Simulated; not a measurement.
# Sb4Pr2Pd2, PBE: a self-consistent calculation at fixed positions

Program: an electronic-structure code (development build), plane waves with its own PAW datasets. The cell is disordered. It was generated, and needn't be a real material.

## Input

Lengths are in Å, energies in eV and positions fractional. Keys for the starting density, mixing and convergence are left out.

```yaml
crystal:
  lattice:
    - [5.66805, 1.247146, 1.05121]
    - [0.530738, 5.444239, -0.574726]
    - [0.265174, 1.052245, 7.094443]
  atoms:
    - { symbol: Sb, position: [0.49271, 0.262773, 0.877124] }
    - { symbol: Sb, position: [0.771152, 0.540061, 0.619269] }
    - { symbol: Sb, position: [0.9024, 0.180177, 0.029453] }
    - { symbol: Sb, position: [0.931279, 0.660131, 0.099793] }
    - { symbol: Pr, position: [0.198165, 0.793479, 0.680428] }
    - { symbol: Pr, position: [0.3657, 0.832576, 0.165686] }
    - { symbol: Pd, position: [0.718178, 0.0777, 0.414121] }
    - { symbol: Pd, position: [0.24457, 0.351523, 0.391477] }
kpoints:
  mp_grid: { grid: [4, 4, 3], shift: [0.5, 0.5, 0.5] }
magnetization:
  spin_polarized: false
scf:
  occupations: { method: fermi_dirac }
  lower_state_search: "off"
hamiltonian:
  pseudopotentials: { kind: paw }
  xc: pbe
basis:
  ecutwfc: 420
```

## Result

- Free energy: -53753.5910 eV per cell, -6719.1989 eV per atom (its zero depends on the PAW datasets)
- Energy extrapolated to zero smearing: -53753.0793 eV per cell
- Valence electrons: 122
- k-points at the start of the run: 24
- Spin: not polarised

Electrons near each atom are the smooth valence density's integral over a sphere (radii in Å: Sb 1.40, Pr 1.40, Pd 1.40). The spheres may overlap, only waves up to 11 Å⁻¹ are summed, and the values aren't ionic charges.

| Atom | Electrons |
|---|---|
| Sb 1 | 13.10 |
| Sb 2 | 13.04 |
| Sb 3 | 13.23 |
| Sb 4 | 13.22 |
| Pr 5 | 10.40 |
| Pr 6 | 10.43 |
| Pd 7 | 17.06 |
| Pd 8 | 17.13 |

Long-wave Fourier components of the smooth valence density, as its integral over the cell times exp(-iG·r), in electrons:

| h k l | d, Å | Re | Im |
|---|---|---|---|
| 0 0 1 | 6.960 | -2.43 | -10.4 |
| 1 0 0 | 5.491 | 4.81 | 7.44 |
| 0 1 0 | 5.273 | -2.57 | -12.3 |
| 1 0 1 | 4.923 | 3.21 | -5.46 |
| 1 1 0 | 4.485 | -0.37 | 16.3 |
| 0 1 -1 | 4.255 | 6.28 | 10.8 |
| 0 1 1 | 4.153 | 1.78 | -5.14 |
| 1 1 1 | 4.111 | 15.7 | 4.32 |
| 1 0 -1 | 3.882 | 9.45 | 6.89 |
| 1 1 -1 | 3.502 | 1.27 | -16.5 |
| 0 0 2 | 3.480 | 14.5 | 0.10 |
| 1 -1 0 | 3.361 | -10.3 | -3.92 |
| 1 0 2 | 3.322 | 17.9 | -5.10 |
| 1 -1 1 | 3.240 | 18.8 | -9.28 |

This state isn't known to be the ground state.
